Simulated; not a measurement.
# Pd2F8, PBE: a self-consistent calculation at fixed positions

Program: an electronic-structure code (development build), plane waves with its own PAW datasets. The cell is a known structure type with other elements put in, then strained and with its atoms displaced. It was generated, and needn't be a real material.

## Input

Lengths are in Å, energies in eV and positions fractional. Keys for the starting density, mixing and convergence are left out.

```yaml
crystal:
  lattice:
    - [0.004099, 4.675224, 2.875681]
    - [-0.002769, -4.68465, 2.891001]
    - [4.909314, 0.00826, -2.882224]
  atoms:
    - { symbol: Pd, position: [0.020546, 0.98146, 0.997622] }
    - { symbol: Pd, position: [0.772818, 0.253169, 0.518876] }
    - { symbol: F, position: [0.277936, 0.008648, 0.330158] }
    - { symbol: F, position: [0.69496, 0.945272, 0.683119] }
    - { symbol: F, position: [0.7297, 0.941761, 0.191833] }
    - { symbol: F, position: [0.759606, 0.514109, 0.799539] }
    - { symbol: F, position: [0.749227, 0.488511, 0.311273] }
    - { symbol: F, position: [0.176798, 0.444181, 0.672825] }
    - { symbol: F, position: [0.208633, 0.443942, 0.179111] }
    - { symbol: F, position: [0.243446, 0.010153, 0.830148] }
kpoints:
  mp_grid: { grid: [4, 4, 4], shift: [0.5, 0.0, 0.5] }
magnetization:
  spin_polarized: false
scf:
  occupations: { method: fermi_dirac }
  lower_state_search: "off"
hamiltonian:
  pseudopotentials: { kind: paw }
  xc: pbe
basis:
  ecutwfc: 420
```

## Result

- Free energy: -20401.0092 eV per cell, -2040.1009 eV per atom (its zero depends on the PAW datasets)
- Energy extrapolated to zero smearing: -20400.9878 eV per cell
- Valence electrons: 92
- k-points at the start of the run: 32
- Spin: not polarised

Electrons near each atom are the smooth valence density's integral over a sphere (radii in Å: Pd 1.40, F 0.96). The spheres may overlap, only waves up to 11 Å⁻¹ are summed, and the values aren't ionic charges.

| Atom | Electrons |
|---|---|
| Pd 1 | 17.79 |
| Pd 2 | 17.74 |
| F 3 | 6.62 |
| F 4 | 6.60 |
| F 5 | 6.62 |
| F 6 | 6.68 |
| F 7 | 6.55 |
| F 8 | 6.68 |
| F 9 | 6.53 |
| F 10 | 6.75 |

Long-wave Fourier components of the smooth valence density, as its integral over the cell times exp(-iG·r), in electrons:

| h k l | d, Å | Re | Im |
|---|---|---|---|
| 0 0 1 | 4.910 | -0.88 | 1.75 |
| 1 -1 0 | 4.680 | 0.71 | -1.81 |
| 0 1 -1 | 4.397 | 13.7 | 15.7 |
| 0 1 0 | 4.396 | 13.5 | -13.0 |
| 1 0 0 | 4.388 | 16.9 | 12.5 |
| 1 0 -1 | 4.384 | 14.3 | -18.1 |
| 1 -1 1 | 3.390 | 25.8 | -6.54 |
| 1 -1 -1 | 3.385 | 25.6 | -2.67 |
| 1 1 -1 | 2.883 | -0.43 | 2.21 |
| 0 1 -2 | 2.725 | 13.8 | -12.5 |
| 0 1 1 | 2.724 | 11.5 | 11.9 |
| 1 0 1 | 2.724 | 8.19 | -10.7 |
| 1 0 -2 | 2.721 | 7.59 | 6.66 |
| 1 -2 1 | 2.647 | 11.5 | 5.61 |

This state isn't known to be the ground state.
